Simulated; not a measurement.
# PbBSc3InAg2Tb, a composed functional: a self-consistent calculation at fixed positions

Program: an electronic-structure code (development build), plane waves with its own PAW datasets. The cell is a stack of two films. It was generated, and needn't be a real material.

## Input

Lengths are in Å, energies in eV and positions fractional. Keys for the starting density, mixing and convergence are left out.

```yaml
crystal:
  lattice:
    - [4.81606, -0.067566, 0.004244]
    - [0.067566, -4.716821, -0.00257]
    - [0.008007, 0.00485, 8.919901]
  atoms:
    - { symbol: Pb, position: [0.271776, 0.367021, 0.111576] }
    - { symbol: B, position: [0.849601, 0.850055, 0.386563] }
    - { symbol: Sc, position: [0.321548, 0.824642, 0.356779] }
    - { symbol: Sc, position: [0.826242, 0.853499, 0.115975] }
    - { symbol: Sc, position: [0.773656, 0.342777, 0.361772] }
    - { symbol: In, position: [0.861395, 0.232442, 0.854603] }
    - { symbol: Ag, position: [0.85119, 0.672022, 0.645557] }
    - { symbol: Ag, position: [0.369344, 0.258194, 0.638938] }
    - { symbol: Tb, position: [0.382503, 0.690275, 0.862278] }
kpoints:
  mp_grid: { grid: [4, 4, 2], shift: [0.0, 0.0, 0.0] }
magnetization:
  spin_polarized: false
scf:
  occupations: { method: fermi_dirac, width: 0.0127 }
  lower_state_search: "off"
hamiltonian:
  pseudopotentials: { kind: paw }
  xc: { exchange: slater, correlation: lda }
basis:
  ecutwfc: 420
```

## Result

- Free energy: -48121.8389 eV per cell, -5346.8710 eV per atom (its zero depends on the PAW datasets)
- Energy extrapolated to zero smearing: -48121.8101 eV per cell
- Valence electrons: 120
- k-points at the start of the run: 20
- Spin: not polarised

Electrons near each atom are the smooth valence density's integral over a sphere (radii in Å: Pb 1.40, B 1.15, Sc 1.40, In 1.40, Ag 1.40, Tb 1.40). The spheres may overlap, only waves up to 11 Å⁻¹ are summed, and the values aren't ionic charges.

| Atom | Electrons |
|---|---|
| Pb 1 | 12.25 |
| B 2 | 2.69 |
| Sc 3 | 9.53 |
| Sc 4 | 9.54 |
| Sc 5 | 9.55 |
| In 6 | 11.54 |
| Ag 7 | 18.06 |
| Ag 8 | 18.01 |
| Tb 9 | 16.99 |

Long-wave Fourier components of the smooth valence density, as its integral over the cell times exp(-iG·r), in electrons:

| h k l | d, Å | Re | Im |
|---|---|---|---|
| 0 0 1 | 8.920 | -1.32 | 18.6 |
| 1 0 0 | 4.815 | -4.63 | -1.62 |
| 0 1 0 | 4.715 | -14.2 | 3.26 |
| 0 0 2 | 4.460 | -11.9 | -6.24 |
| 1 0 1 | 4.240 | 0.39 | -10.9 |
| 1 0 -1 | 4.234 | -0.06 | -1.74 |
| 0 1 -1 | 4.171 | 0.66 | 10.8 |
| 0 1 1 | 4.167 | -0.17 | -6.62 |
| 1 1 0 | 3.418 | -4.34 | 6.01 |
| 1 -1 0 | 3.322 | 8.45 | -0.38 |
| 1 0 2 | 3.275 | -0.70 | -7.17 |
| 1 0 -2 | 3.269 | 1.56 | 3.93 |
| 0 1 -2 | 3.242 | 9.35 | -6.00 |
| 0 1 2 | 3.238 | -5.81 | 3.54 |

This state isn't known to be the ground state.
